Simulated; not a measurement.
# Ca2Au2Sb6, r2SCAN: a self-consistent calculation at fixed positions

Program: an electronic-structure code (development build), plane waves with its own PAW datasets. The cell is a known structure type with other elements put in, then strained and with its atoms displaced. It was generated, and needn't be a real material.

## Input

Lengths are in Å, energies in eV and positions fractional. Keys for the starting density, mixing and convergence are left out.

```yaml
crystal:
  lattice:
    - [3.998478, 0.037716, -0.017479]
    - [1.939398, -6.306465, -0.028871]
    - [0.041099, -0.029835, -9.375141]
  atoms:
    - { symbol: Ca, position: [0.254535, 0.499331, 0.736211] }
    - { symbol: Ca, position: [0.816485, 0.457771, 0.253136] }
    - { symbol: Au, position: [0.984961, 0.031773, 0.015411] }
    - { symbol: Au, position: [0.975154, 0.023091, 0.511318] }
    - { symbol: Sb, position: [0.81437, 0.178774, 0.741682] }
    - { symbol: Sb, position: [0.089961, 0.840821, 0.252167] }
    - { symbol: Sb, position: [0.579851, 0.762628, 0.962913] }
    - { symbol: Sb, position: [0.418041, 0.227797, 0.471586] }
    - { symbol: Sb, position: [0.376678, 0.195767, 0.035749] }
    - { symbol: Sb, position: [0.562652, 0.770952, 0.545564] }
kpoints:
  mp_grid: { grid: [5, 3, 2], shift: [0.5, 0.5, 0.0] }
magnetization:
  spin_polarized: false
scf:
  occupations: { method: cold, width: 0.0424 }
  lower_state_search: "off"
hamiltonian:
  pseudopotentials: { kind: paw }
  xc: r2scan
basis:
  ecutwfc: 500
```

## Result

- Free energy: -68959.6117 eV per cell, -6895.9612 eV per atom (its zero depends on the PAW datasets)
- Energy extrapolated to zero smearing: -68959.6111 eV per cell
- Valence electrons: 148
- k-points at the start of the run: 16
- Spin: not polarised

Electrons near each atom are the smooth valence density's integral over a sphere (radii in Å: Ca 1.40, Au 1.40, Sb 1.40). The spheres may overlap, only waves up to 11 Å⁻¹ are summed, and the values aren't ionic charges.

| Atom | Electrons |
|---|---|
| Ca 1 | 8.66 |
| Ca 2 | 8.47 |
| Au 3 | 18.78 |
| Au 4 | 18.69 |
| Sb 5 | 13.46 |
| Sb 6 | 13.23 |
| Sb 7 | 13.24 |
| Sb 8 | 13.60 |
| Sb 9 | 13.87 |
| Sb 10 | 13.31 |

Long-wave Fourier components of the smooth valence density, as its integral over the cell times exp(-iG·r), in electrons:

| h k l | d, Å | Re | Im |
|---|---|---|---|
| 0 0 1 | 9.375 | -1.89 | 1.11 |
| 0 1 0 | 6.324 | 38.1 | -8.09 |
| 0 1 1 | 5.259 | 10.4 | -1.96 |
| 0 1 -1 | 5.227 | -6.34 | 3.05 |
| 0 0 2 | 4.687 | 33.7 | -9.11 |
| 1 0 0 | 3.833 | 7.27 | 3.47 |
| 1 1 0 | 3.791 | 19.9 | -1.23 |
| 0 1 2 | 3.778 | 34.2 | -8.14 |
| 0 1 -2 | 3.754 | 37.5 | 2.42 |
| 1 0 1 | 3.556 | -5.58 | -11.0 |
| 1 0 -1 | 3.540 | 8.92 | 7.43 |
| 1 1 1 | 3.527 | -6.06 | -3.26 |
| 1 1 -1 | 3.502 | -2.06 | -7.57 |
| 0 2 0 | 3.162 | -10.3 | -8.61 |

This state isn't known to be the ground state.
